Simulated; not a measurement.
# PdMn3N, HSE06: a self-consistent calculation at fixed positions

Program: an electronic-structure code (development build), plane waves with its own PAW datasets. The cell matches entry 1009045 of the Crystallography Open Database, at 0.979 times its volume per atom.

## Input

Lengths are in Å, energies in eV and positions fractional. Keys for the starting density, mixing and convergence are left out.

```yaml
crystal:
  lattice:
    - [3.95075286, 0.0, 0.0]
    - [0.0, 3.95075286, 0.0]
    - [0.0, 0.0, 3.95075286]
  atoms:
    - { symbol: Pd, position: [0.0, 0.0, 0.0], spin: 1.0 }
    - { symbol: Mn, position: [0.0, 0.5, 0.5], spin: 4.5 }
    - { symbol: Mn, position: [0.5, 0.0, 0.5], spin: 4.5 }
    - { symbol: Mn, position: [0.5, 0.5, 0.0], spin: 4.5 }
    - { symbol: "N", position: [0.5, 0.5, 0.5] }
kpoints:
  mp_grid: { grid: [5, 5, 5], shift: [0, 0, 0] }
magnetization:
  spin_polarized: true
scf:
  occupations: { method: fermi_dirac, width: 0.0136 }
hamiltonian:
  pseudopotentials: { kind: paw }
  xc: hse06
basis:
  ecutwfc: 420
```

## Result

- Free energy: -19055.5765 eV per cell, -3811.1153 eV per atom (its zero depends on the PAW datasets)
- Energy extrapolated to zero smearing: -19055.5760 eV per cell
- Valence electrons: 68
- k-points at the start of the run: 10
- Spin: collinear
- Total spin moment of the cell: about 4.0 μB

Electrons near each atom are the smooth valence density's integral over a sphere (radii in Å: Pd 1.40, Mn 1.40, N 1.02). The spheres may overlap, only waves up to 11 Å⁻¹ are summed, and the values aren't ionic charges. The spin moments are the program's own, from other spheres that don't overlap.

| Atom | Electrons | Spin moment, μB |
|---|---|---|
| Pd 1 | 17.49 | 0.08 |
| Mn 2 | 14.73 | -3.49 |
| Mn 3 | 14.72 | 3.51 |
| Mn 4 | 14.72 | 3.51 |
| N 5 | 5.23 | -0.03 |

Long-wave Fourier components of the smooth valence density, as its integral over the cell times exp(-iG·r), in electrons:

| h k l | d, Å | Re | Im |
|---|---|---|---|
| 0 0 1 | 3.951 | -1.93 | 0.00 |
| 0 1 0 | 3.951 | -1.93 | 0.00 |
| 1 0 0 | 3.951 | -1.92 | 0.00 |
| 0 1 1 | 2.794 | 4.33 | 0.00 |
| 0 1 -1 | 2.794 | 4.33 | 0.00 |
| 1 0 1 | 2.794 | 4.33 | 0.00 |
| 1 0 -1 | 2.794 | 4.33 | 0.00 |
| 1 1 0 | 2.794 | 4.33 | 0.00 |
| 1 -1 0 | 2.794 | 4.33 | 0.00 |
| 1 1 1 | 2.281 | 31.7 | 0.00 |
| 1 1 -1 | 2.281 | 31.7 | 0.00 |
| 1 -1 1 | 2.281 | 31.7 | 0.00 |
| 1 -1 -1 | 2.281 | 31.7 | 0.00 |
| 0 0 2 | 1.975 | 31.7 | 0.00 |

This state isn't known to be the ground state.
